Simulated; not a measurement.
# Sb2Ni6O12, PBE +U: a self-consistent calculation at fixed positions

Program: an electronic-structure code (development build), plane waves with its own PAW datasets. The cell is a known structure type with other elements put in, at an estimated volume. It was generated, and needn't be a real material.

## Input

Lengths are in Å, energies in eV and positions fractional. Keys for the starting density, mixing and convergence are left out.

```yaml
crystal:
  lattice:
    - [0.0, 5.82908294, 4.53460209]
    - [-2.52407097, 4.37181446, 0.0]
    - [5.04814195, 2.91454599, -4.53460209]
  atoms:
    - { symbol: Sb, position: [0.41699, 0.58306, 0.29148] }
    - { symbol: Sb, position: [0.91699, 0.58306, 0.79148] }
    - { symbol: Ni, position: [0.01315, 0.9869, 0.4934] }
    - { symbol: Ni, position: [0.51315, 0.9869, 0.9934] }
    - { symbol: Ni, position: [0.4288, 0.5712, 0.7856] }
    - { symbol: Ni, position: [0.9288, 0.5712, 0.2856] }
    - { symbol: Ni, position: [0.02539, 0.97456, 0.98733] }
    - { symbol: Ni, position: [0.52539, 0.97456, 0.48733] }
    - { symbol: O, position: [0.3839, 0.4711, 0.5304] }
    - { symbol: O, position: [0.8839, 0.4711, 0.0304] }
    - { symbol: O, position: [0.23405, 0.0608, 0.38055] }
    - { symbol: O, position: [0.73405, 0.0608, 0.88055] }
    - { symbol: O, position: [0.08905, 0.7611, 0.23555] }
    - { symbol: O, position: [0.58905, 0.7611, 0.73555] }
    - { symbol: O, position: [0.3871, 0.7511, 0.0512] }
    - { symbol: O, position: [0.8871, 0.7511, 0.5512] }
    - { symbol: O, position: [0.07325, 0.1024, 0.73735] }
    - { symbol: O, position: [0.57325, 0.1024, 0.23735] }
    - { symbol: O, position: [0.21145, 0.4747, 0.87555] }
    - { symbol: O, position: [0.71145, 0.4747, 0.37555] }
kpoints:
  mp_grid: { grid: [4, 5, 3], shift: [0.5, 0.5, 0.0] }
magnetization:
  spin_polarized: true
scf:
  occupations: { method: fermi_dirac }
hamiltonian:
  pseudopotentials: { kind: paw }
  xc: pbe
  hubbard:
    projectors: all-electron-ortho-atomic
    sites: [{ species: Ni, l: d, u_eff: 1.83 }]
total_charge: 1
basis:
  ecutwfc: 420
```

## Result

- Free energy: -54811.6511 eV per cell, -2740.5826 eV per atom (its zero depends on the PAW datasets)
- Energy extrapolated to zero smearing: -54811.5392 eV per cell
- Valence electrons: 209
- k-points at the start of the run: 30 (the crystal's symmetry wasn't imposed)
- Spin: collinear

Electrons near each atom are the smooth valence density's integral over a sphere (radii in Å: Sb 1.40, Ni 1.38, O 0.95). The spheres may overlap, only waves up to 11 Å⁻¹ are summed, and the values aren't ionic charges. The spin moments are the program's own, from other spheres that don't overlap.

| Atom | Electrons | Spin moment, μB |
|---|---|---|
| Sb 1 | 14.55 | 0.01 |
| Sb 2 | 14.55 | 0.00 |
| Ni 3 | 17.68 | 1.37 |
| Ni 4 | 17.68 | 1.36 |
| Ni 5 | 17.59 | -1.66 |
| Ni 6 | 17.59 | 1.49 |
| Ni 7 | 17.85 | 1.05 |
| Ni 8 | 17.85 | 1.06 |
| O 9 | 5.73 | -0.04 |
| O 10 | 5.73 | 0.03 |
| O 11 | 5.73 | 0.04 |
| O 12 | 5.73 | -0.04 |
| O 13 | 5.73 | 0.05 |
| O 14 | 5.73 | -0.05 |
| O 15 | 5.75 | -0.01 |
| O 16 | 5.75 | 0.06 |
| O 17 | 5.75 | -0.01 |
| O 18 | 5.75 | 0.07 |
| O 19 | 5.75 | -0.01 |
| O 20 | 5.75 | 0.07 |

Long-wave Fourier components of the smooth valence density, as its integral over the cell times exp(-iG·r), in electrons:

| h k l | d, Å | Re | Im |
|---|---|---|---|
| 1 0 -1 | 4.535 | -1.12 | 2.89 |
| 1 0 1 | 4.162 | 0.60 | -6.69 |
| 1 1 -1 | 4.162 | 0.62 | -6.65 |
| 1 1 1 | 4.162 | 0.60 | 6.69 |
| 0 0 2 | 3.678 | 12.5 | 36.4 |
| 0 1 0 | 3.678 | 12.5 | 36.4 |
| 2 1 0 | 3.678 | 12.5 | -36.4 |
| 0 1 2 | 2.684 | 68.4 | -18.3 |
| 2 1 -2 | 2.684 | 68.4 | 18.3 |
| 2 0 0 | 2.684 | 68.4 | 18.3 |
| 0 1 -2 | 2.524 | 66.5 | 0.51 |
| 2 1 2 | 2.524 | 66.5 | 0.52 |
| 2 2 0 | 2.524 | 66.5 | -0.53 |
| 1 0 -3 | 2.310 | 7.91 | -10.6 |

This state isn't known to be the ground state.
